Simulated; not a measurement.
# W2Cu2O4, PBE +U: a self-consistent calculation at fixed positions

Program: an electronic-structure code (development build), plane waves with its own PAW datasets. The cell is a known structure type with other elements put in, at an estimated volume. It was generated, and needn't be a real material.

## Input

Lengths are in Å, energies in eV and positions fractional. Keys for the starting density, mixing and convergence are left out.

```yaml
crystal:
  lattice:
    - [3.65630423, 0.0, 0.0]
    - [0.0, 7.31260845, 0.0]
    - [0.0, 0.0, 3.01267418]
  atoms:
    - { symbol: W, position: [0.5, 0.25, 0.5], spin: -1.0 }
    - { symbol: W, position: [0.5, 0.75, 0.5], spin: -1.0 }
    - { symbol: Cu, position: [0.0, 0.0, 0.0], spin: 1.0 }
    - { symbol: Cu, position: [0.0, 0.5, 0.0], spin: 1.0 }
    - { symbol: O, position: [0.0, 0.25, 0.0] }
    - { symbol: O, position: [0.0, 0.75, 0.0] }
    - { symbol: O, position: [0.5, 0.0, 0.0] }
    - { symbol: O, position: [0.5, 0.5, 0.0] }
kpoints:
  mp_grid: { grid: [5, 3, 6], shift: [0.0, 0.0, 0.0] }
magnetization:
  spin_polarized: true
scf:
  occupations: { method: tetrahedron }
hamiltonian:
  pseudopotentials: { kind: paw }
  xc: pbe
  hubbard:
    projectors: all-electron-ortho-atomic
    sites: [{ species: Cu, l: d, u_eff: 6.66 }]
basis:
  ecutwfc: 420
```

## Result

- Free energy: -36275.2429 eV per cell, -4534.4054 eV per atom (its zero depends on the PAW datasets)
- Valence electrons: 90
- k-points at the start of the run: 24
- Spin: collinear
- Total spin moment of the cell: about -3.4 μB

Electrons near each atom are the smooth valence density's integral over a sphere (radii in Å: W 1.40, Cu 1.40, O 0.95). The spheres may overlap, only waves up to 11 Å⁻¹ are summed, and the values aren't ionic charges. The spin moments are the program's own, from other spheres that don't overlap.

| Atom | Electrons | Spin moment, μB |
|---|---|---|
| W 1 | 12.13 | -1.07 |
| W 2 | 12.13 | -1.07 |
| Cu 3 | 20.36 | -0.03 |
| Cu 4 | 20.36 | -0.03 |
| O 5 | 5.74 | -0.01 |
| O 6 | 5.74 | -0.01 |
| O 7 | 5.74 | -0.01 |
| O 8 | 5.74 | -0.01 |

Long-wave Fourier components of the smooth valence density, as its integral over the cell times exp(-iG·r), in electrons:

| h k l | d, Å | Re | Im |
|---|---|---|---|
| 1 0 0 | 3.656 | 14.0 | 0.00 |
| 0 2 0 | 3.656 | 14.0 | 0.00 |
| 0 0 1 | 3.013 | 32.2 | 0.00 |
| 1 2 0 | 2.585 | 23.6 | 0.00 |
| 1 -2 0 | 2.585 | 23.6 | 0.00 |
| 1 0 1 | 2.325 | 35.8 | 0.00 |
| 1 0 -1 | 2.325 | 35.8 | 0.00 |
| 0 2 1 | 2.325 | 35.8 | 0.00 |
| 0 2 -1 | 2.325 | 35.8 | 0.00 |
| 1 2 1 | 1.962 | 3.31 | 0.00 |
| 1 2 -1 | 1.962 | 3.31 | 0.00 |
| 1 -2 1 | 1.962 | 3.31 | 0.00 |
| 1 -2 -1 | 1.962 | 3.31 | 0.00 |
| 2 0 0 | 1.828 | 38.4 | 0.00 |

This state isn't known to be the ground state.
